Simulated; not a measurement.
# Se2N2Ca4, PBE: a self-consistent calculation at fixed positions

Program: an electronic-structure code (development build), plane waves with its own PAW datasets. The cell is a known structure type with other elements put in, at an estimated volume. It was generated, and needn't be a real material.

## Input

Lengths are in Å, energies in eV and positions fractional. Keys for the starting density, mixing and convergence are left out.

```yaml
crystal:
  lattice:
    - [1.771792, 3.06883, 0.0]
    - [-1.771792, 3.06883, 0.0]
    - [0.0, 0.0, 20.273633]
  atoms:
    - { symbol: Se, position: [0.3333, 0.3334, 0.75] }
    - { symbol: Se, position: [0.6666, 0.6667, 0.25] }
    - { symbol: "N", position: [0.0, 0.0, 0.0] }
    - { symbol: "N", position: [0.0, 0.0, 0.5] }
    - { symbol: Ca, position: [0.3333, 0.3334, 0.0826] }
    - { symbol: Ca, position: [0.6666, 0.6667, 0.5826] }
    - { symbol: Ca, position: [0.3333, 0.3334, 0.4174] }
    - { symbol: Ca, position: [0.6667, 0.6667, 0.9174] }
kpoints:
  mp_grid: { grid: [6, 6, 1], shift: [0.0, 0.0, 0.0] }
magnetization:
  spin_polarized: false
scf:
  occupations: { method: fermi_dirac }
  lower_state_search: "off"
hamiltonian:
  pseudopotentials: { kind: paw }
  xc: pbe
basis:
  ecutwfc: 420
```

## Result

- Free energy: -18975.4528 eV per cell, -2371.9316 eV per atom (its zero depends on the PAW datasets)
- Energy extrapolated to zero smearing: -18975.3686 eV per cell
- Valence electrons: 82
- k-points at the start of the run: 20
- Spin: not polarised

Electrons near each atom are the smooth valence density's integral over a sphere (radii in Å: Se 1.40, N 1.02, Ca 1.40). The spheres may overlap, only waves up to 11 Å⁻¹ are summed, and the values aren't ionic charges.

| Atom | Electrons |
|---|---|
| Se 1 | 14.58 |
| Se 2 | 14.58 |
| N 3 | 4.54 |
| N 4 | 4.54 |
| Ca 5 | 8.40 |
| Ca 6 | 8.40 |
| Ca 7 | 8.40 |
| Ca 8 | 8.40 |

Long-wave Fourier components of the smooth valence density, as its integral over the cell times exp(-iG·r), in electrons:

| h k l | d, Å | Re | Im |
|---|---|---|---|
| 0 0 2 | 10.137 | -2.09 | 0.00 |
| 0 0 4 | 5.068 | 22.6 | 0.00 |
| 0 0 6 | 3.379 | -39.8 | 0.00 |
| 0 1 0 | 3.069 | -15.3 | 0.01 |
| 1 0 0 | 3.069 | -15.3 | -0.01 |
| 1 1 0 | 3.069 | -15.3 | 0.00 |
| 0 1 1 | 3.034 | 9.12 | 0.00 |
| 0 1 -1 | 3.034 | -9.12 | 0.00 |
| 1 0 1 | 3.034 | 9.12 | 0.01 |
| 1 0 -1 | 3.034 | -9.11 | 0.00 |
| 1 1 1 | 3.034 | -9.12 | 0.00 |
| 1 1 -1 | 3.034 | 9.12 | 0.00 |
| 0 1 2 | 2.937 | 11.9 | 0.00 |
| 0 1 -2 | 2.937 | 11.9 | 0.00 |

This state isn't known to be the ground state.
